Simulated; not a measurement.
# ReF3, B3LYP5: a self-consistent calculation at fixed positions

Program: an electronic-structure code (development build), plane waves with its own PAW datasets. The cell is a known structure type with other elements put in, at an estimated volume. It was generated, and needn't be a real material.

## Input

Lengths are in Å, energies in eV and positions fractional. Keys for the starting density, mixing and convergence are left out.

```yaml
crystal:
  lattice:
    - [3.83697161, 0.0, 0.0]
    - [0.0, 3.83697161, 0.0]
    - [0.0, 0.0, 3.83697161]
  atoms:
    - { symbol: Re, position: [0.0, 0.0, 0.0], spin: 2.0 }
    - { symbol: F, position: [0.5, 0.0, 0.0] }
    - { symbol: F, position: [0.0, 0.5, 0.0] }
    - { symbol: F, position: [0.0, 0.0, 0.5] }
kpoints:
  mp_grid: { grid: [5, 5, 5], shift: [0, 0, 0] }
magnetization:
  spin_polarized: true
scf:
  occupations: { method: methfessel_paxton, width: 0.0253 }
hamiltonian:
  pseudopotentials: { kind: paw }
  xc: b3lyp5
basis:
  ecutwfc: 420
```

## Result

- Free energy: -13299.4458 eV per cell, -3324.8614 eV per atom (its zero depends on the PAW datasets)
- Energy extrapolated to zero smearing: -13299.4457 eV per cell
- Valence electrons: 36
- k-points at the start of the run: 10
- Spin: collinear
- Total spin moment of the cell: about 2.0 μB

Electrons near each atom are the smooth valence density's integral over a sphere (radii in Å: Re 1.40, F 0.96). The spheres may overlap, only waves up to 11 Å⁻¹ are summed, and the values aren't ionic charges. The spin moments are the program's own, from other spheres that don't overlap.

| Atom | Electrons | Spin moment, μB |
|---|---|---|
| Re 1 | 14.59 | 0.95 |
| F 2 | 6.90 | 0.10 |
| F 3 | 6.90 | 0.11 |
| F 4 | 6.90 | 0.11 |

Long-wave Fourier components of the smooth valence density, as its integral over the cell times exp(-iG·r), in electrons:

| h k l | d, Å | Re | Im |
|---|---|---|---|
| 0 0 1 | 3.837 | 16.1 | 0.00 |
| 0 1 0 | 3.837 | 16.1 | 0.00 |
| 1 0 0 | 3.837 | 16.0 | 0.00 |
| 0 1 1 | 2.713 | 2.18 | 0.00 |
| 0 1 -1 | 2.713 | 2.18 | 0.00 |
| 1 0 1 | 2.713 | 2.17 | 0.00 |
| 1 0 -1 | 2.713 | 2.17 | 0.00 |
| 1 1 0 | 2.713 | 2.17 | 0.00 |
| 1 -1 0 | 2.713 | 2.17 | 0.00 |
| 1 1 1 | 2.215 | -7.67 | 0.00 |
| 1 1 -1 | 2.215 | -7.67 | 0.00 |
| 1 -1 1 | 2.215 | -7.67 | 0.00 |
| 1 -1 -1 | 2.215 | -7.67 | 0.00 |
| 0 0 2 | 1.919 | 15.7 | 0.00 |

This state isn't known to be the ground state.
